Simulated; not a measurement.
# Au2Sn2Ca3GaHGe, PBE: a self-consistent calculation at fixed positions

Program: an electronic-structure code (development build), plane waves with its own PAW datasets. The cell is a stack of two films. It was generated, and needn't be a real material.

## Input

Lengths are in Å, energies in eV and positions fractional. Keys for the starting density, mixing and convergence are left out.

```yaml
crystal:
  lattice:
    - [5.822591, -0.001892, 0.001833]
    - [-1.511016, 3.890777, 0.000189]
    - [0.002751, 0.001492, 8.727226]
  atoms:
    - { symbol: Au, position: [0.2445, 0.193647, 0.059193] }
    - { symbol: Au, position: [0.751352, 0.412828, 0.386012] }
    - { symbol: Sn, position: [0.602832, 0.864066, 0.495478] }
    - { symbol: Sn, position: [0.0223, 0.577894, 0.161207] }
    - { symbol: Ca, position: [0.638802, 0.843488, 0.145879] }
    - { symbol: Ca, position: [0.183187, 0.141831, 0.392169] }
    - { symbol: Ga, position: [0.817639, 0.638945, 0.753277] }
    - { symbol: H, position: [0.033164, 0.742551, 0.858332] }
    - { symbol: Ge, position: [0.489331, 0.45544, 0.91786] }
    - { symbol: Ca, position: [0.326979, 0.857835, 0.667768] }
kpoints:
  mp_grid: { grid: [4, 5, 2], shift: [0.0, 0.5, 0.5] }
magnetization:
  spin_polarized: false
scf:
  occupations: { method: fermi_dirac }
  lower_state_search: "off"
hamiltonian:
  pseudopotentials: { kind: paw }
  xc: pbe
basis:
  ecutwfc: 420
```

## Result

- Free energy: -51883.6890 eV per cell, -5188.3689 eV per atom (its zero depends on the PAW datasets)
- Energy extrapolated to zero smearing: -51883.6217 eV per cell
- Valence electrons: 124
- k-points at the start of the run: 20
- Spin: not polarised

Electrons near each atom are the smooth valence density's integral over a sphere (radii in Å: Au 1.40, Sn 1.40, Ca 1.40, Ga 1.40, H 0.66, Ge 1.40). The spheres may overlap, only waves up to 11 Å⁻¹ are summed, and the values aren't ionic charges.

| Atom | Electrons |
|---|---|
| Au 1 | 18.66 |
| Au 2 | 18.34 |
| Sn 3 | 12.98 |
| Sn 4 | 12.72 |
| Ca 5 | 8.76 |
| Ca 6 | 8.64 |
| Ga 7 | 12.28 |
| H 8 | 0.71 |
| Ge 9 | 14.47 |
| Ca 10 | 8.96 |

Long-wave Fourier components of the smooth valence density, as its integral over the cell times exp(-iG·r), in electrons:

| h k l | d, Å | Re | Im |
|---|---|---|---|
| 0 0 1 | 8.727 | 3.44 | -15.0 |
| 1 0 0 | 5.427 | -9.48 | 6.55 |
| 1 0 1 | 4.610 | 1.60 | -32.6 |
| 1 0 -1 | 4.607 | 1.62 | -10.7 |
| 0 0 2 | 4.364 | 9.88 | 0.88 |
| 1 -1 0 | 3.901 | 12.7 | -18.8 |
| 0 1 0 | 3.890 | -14.4 | 2.92 |
| 1 -1 1 | 3.562 | 25.7 | 2.53 |
| 1 -1 -1 | 3.561 | 17.5 | -9.32 |
| 0 1 1 | 3.554 | -24.7 | -9.08 |
| 0 1 -1 | 3.553 | 5.57 | -7.78 |
| 1 0 2 | 3.402 | -34.4 | -18.2 |
| 1 0 -2 | 3.400 | -0.26 | -2.76 |
| 0 0 3 | 2.909 | -2.74 | -27.4 |

This state isn't known to be the ground state.
